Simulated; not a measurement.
# S8Re4, r2SCAN: a self-consistent calculation at fixed positions

Program: an electronic-structure code (development build), plane waves with its own PAW datasets. The cell is a known structure type with other elements put in, at an estimated volume. It was generated, and needn't be a real material.

## Input

Lengths are in Å, energies in eV and positions fractional. Keys for the starting density, mixing and convergence are left out.

```yaml
crystal:
  lattice:
    - [6.458946, 0.0, 0.0]
    - [-3.072385, 5.556453, 0.0]
    - [-0.205501, -2.014814, 6.145366]
  atoms:
    - { symbol: S, position: [0.36, 0.4875, 0.2228] }
    - { symbol: S, position: [0.64, 0.5125, 0.7772] }
    - { symbol: Re, position: [0.302, 0.3038, 0.4937] }
    - { symbol: Re, position: [0.698, 0.6962, 0.5063] }
    - { symbol: S, position: [0.362, 0.983, 0.222] }
    - { symbol: S, position: [0.638, 0.017, 0.778] }
    - { symbol: S, position: [0.1221, 0.9893, 0.7089] }
    - { symbol: S, position: [0.8779, 0.0107, 0.2911] }
    - { symbol: S, position: [0.1221, 0.4893, 0.7089] }
    - { symbol: S, position: [0.8779, 0.5107, 0.2911] }
    - { symbol: Re, position: [0.3027, 0.7474, 0.4943] }
    - { symbol: Re, position: [0.6973, 0.2526, 0.5057] }
kpoints:
  mp_grid: { grid: [3, 4, 3], shift: [0.0, 0.0, 0.5] }
magnetization:
  spin_polarized: false
scf:
  occupations: { method: fermi_dirac }
  lower_state_search: "off"
hamiltonian:
  pseudopotentials: { kind: paw }
  xc: r2scan
basis:
  ecutwfc: 500
```

## Result

- Free energy: -50776.6146 eV per cell, -4231.3845 eV per atom (its zero depends on the PAW datasets)
- Energy extrapolated to zero smearing: -50776.6128 eV per cell
- Valence electrons: 108
- k-points at the start of the run: 19
- Spin: not polarised

Electrons near each atom are the smooth valence density's integral over a sphere (radii in Å: S 1.32, Re 1.40). The spheres may overlap, only waves up to 11 Å⁻¹ are summed, and the values aren't ionic charges.

| Atom | Electrons |
|---|---|
| S 1 | 5.70 |
| S 2 | 5.70 |
| Re 3 | 14.09 |
| Re 4 | 14.09 |
| S 5 | 5.40 |
| S 6 | 5.40 |
| S 7 | 5.38 |
| S 8 | 5.38 |
| S 9 | 5.62 |
| S 10 | 5.62 |
| Re 11 | 14.00 |
| Re 12 | 14.00 |

Long-wave Fourier components of the smooth valence density, as its integral over the cell times exp(-iG·r), in electrons:

| h k l | d, Å | Re | Im |
|---|---|---|---|
| 0 0 1 | 6.145 | -52.5 | 0.00 |
| 1 0 0 | 5.555 | -14.4 | 0.00 |
| 1 -1 0 | 5.460 | 1.27 | 0.00 |
| 0 1 0 | 5.280 | -8.37 | 0.00 |
| 0 1 -1 | 4.814 | 8.00 | 0.00 |
| 1 0 -1 | 4.561 | 12.6 | 0.00 |
| 1 -1 1 | 4.401 | -0.87 | 0.00 |
| 1 -1 -1 | 3.824 | -1.78 | 0.00 |
| 1 0 1 | 3.788 | 6.54 | 0.00 |
| 0 1 1 | 3.502 | 6.87 | 0.00 |
| 2 -1 0 | 3.227 | 5.93 | 0.00 |
| 1 1 -1 | 3.171 | -3.15 | 0.00 |
| 1 1 0 | 3.116 | 3.05 | 0.00 |
| 0 1 -2 | 3.110 | -6.10 | 0.00 |

This state isn't known to be the ground state.
